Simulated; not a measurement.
# Se3Bi6O8Y2Cl2, a composed functional: a self-consistent calculation at fixed positions

Program: an electronic-structure code (development build), plane waves with its own PAW datasets. The cell is a stack of two films. It was generated, and needn't be a real material.

## Input

Lengths are in Å, energies in eV and positions fractional. Keys for the starting density, mixing and convergence are left out.

```yaml
crystal:
  lattice:
    - [9.038958, 0.049644, 0.361278]
    - [-0.383931, 3.905912, 0.09292]
    - [0.471494, 0.338801, 12.150616]
  atoms:
    - { symbol: Se, position: [0.574519, 0.86676, 0.265361] }
    - { symbol: Se, position: [0.315256, 0.728524, 0.098974] }
    - { symbol: Se, position: [0.957556, 0.037208, 0.029003] }
    - { symbol: Bi, position: [0.174076, 0.09919, 0.207849] }
    - { symbol: Bi, position: [0.757138, 0.523035, 0.129483] }
    - { symbol: O, position: [0.844426, 0.147406, 0.405425] }
    - { symbol: O, position: [0.834749, 0.267519, 0.722319] }
    - { symbol: O, position: [0.811052, 0.62959, 0.544316] }
    - { symbol: O, position: [0.838674, 0.621624, 0.885508] }
    - { symbol: O, position: [0.164571, 0.237999, 0.410221] }
    - { symbol: O, position: [0.17676, 0.19686, 0.706018] }
    - { symbol: O, position: [0.139379, 0.680009, 0.55152] }
    - { symbol: O, position: [0.140869, 0.664005, 0.86669] }
    - { symbol: "Y", position: [0.972511, 0.656334, 0.410166] }
    - { symbol: "Y", position: [0.007981, 0.689816, 0.723219] }
    - { symbol: Cl, position: [0.495329, 0.665858, 0.393846] }
    - { symbol: Cl, position: [0.472335, 0.645575, 0.721884] }
    - { symbol: Bi, position: [0.68595, 0.170236, 0.556602] }
    - { symbol: Bi, position: [0.697898, 0.185972, 0.891688] }
    - { symbol: Bi, position: [0.278762, 0.135399, 0.564313] }
    - { symbol: Bi, position: [0.26575, 0.180796, 0.882386] }
kpoints:
  mp_grid: { grid: [2, 5, 2], shift: [0.0, 0.0, 0.0] }
magnetization:
  spin_polarized: false
scf:
  occupations: { method: fermi_dirac }
  lower_state_search: "off"
hamiltonian:
  pseudopotentials: { kind: paw }
  xc: { exchange: rpw86, correlation: lyp }
basis:
  ecutwfc: 420
```

## Result

- Free energy: -105862.2624 eV per cell, -5041.0601 eV per atom (its zero depends on the PAW datasets)
- Energy extrapolated to zero smearing: -105862.1774 eV per cell
- Valence electrons: 222
- k-points at the start of the run: 12
- Spin: not polarised

Electrons near each atom are the smooth valence density's integral over a sphere (radii in Å: Se 1.40, Bi 1.40, O 0.95, Y 1.40, Cl 1.28). The spheres may overlap, only waves up to 11 Å⁻¹ are summed, and the values aren't ionic charges.

| Atom | Electrons |
|---|---|
| Se 1 | 15.84 |
| Se 2 | 15.14 |
| Se 3 | 14.95 |
| Bi 4 | 12.86 |
| Bi 5 | 12.81 |
| O 6 | 5.67 |
| O 7 | 5.63 |
| O 8 | 5.76 |
| O 9 | 5.67 |
| O 10 | 5.59 |
| O 11 | 5.81 |
| O 12 | 5.72 |
| O 13 | 5.66 |
| Y 14 | 8.99 |
| Y 15 | 8.94 |
| Cl 16 | 6.85 |
| Cl 17 | 6.21 |
| Bi 18 | 12.74 |
| Bi 19 | 12.77 |
| Bi 20 | 13.03 |
| Bi 21 | 12.62 |

Long-wave Fourier components of the smooth valence density, as its integral over the cell times exp(-iG·r), in electrons:

| h k l | d, Å | Re | Im |
|---|---|---|---|
| 0 0 1 | 12.108 | 2.76 | 1.59 |
| 1 0 0 | 8.977 | 19.8 | -2.15 |
| 1 0 1 | 7.518 | 6.62 | 10.3 |
| 1 0 -1 | 6.939 | 2.66 | -13.8 |
| 0 0 2 | 6.054 | 9.35 | -8.30 |
| 1 0 2 | 5.226 | 5.64 | 8.25 |
| 1 0 -2 | 4.835 | 23.0 | 3.60 |
| 2 0 0 | 4.489 | -37.8 | -7.78 |
| 2 0 1 | 4.328 | -14.2 | 1.92 |
| 2 0 -1 | 4.098 | -2.22 | 23.9 |
| 0 0 3 | 4.036 | -19.9 | 4.68 |
| 0 1 0 | 3.904 | 17.3 | -2.69 |
| 1 0 3 | 3.802 | 3.18 | -17.3 |
| 0 1 1 | 3.776 | 24.8 | -4.31 |

This state isn't known to be the ground state.
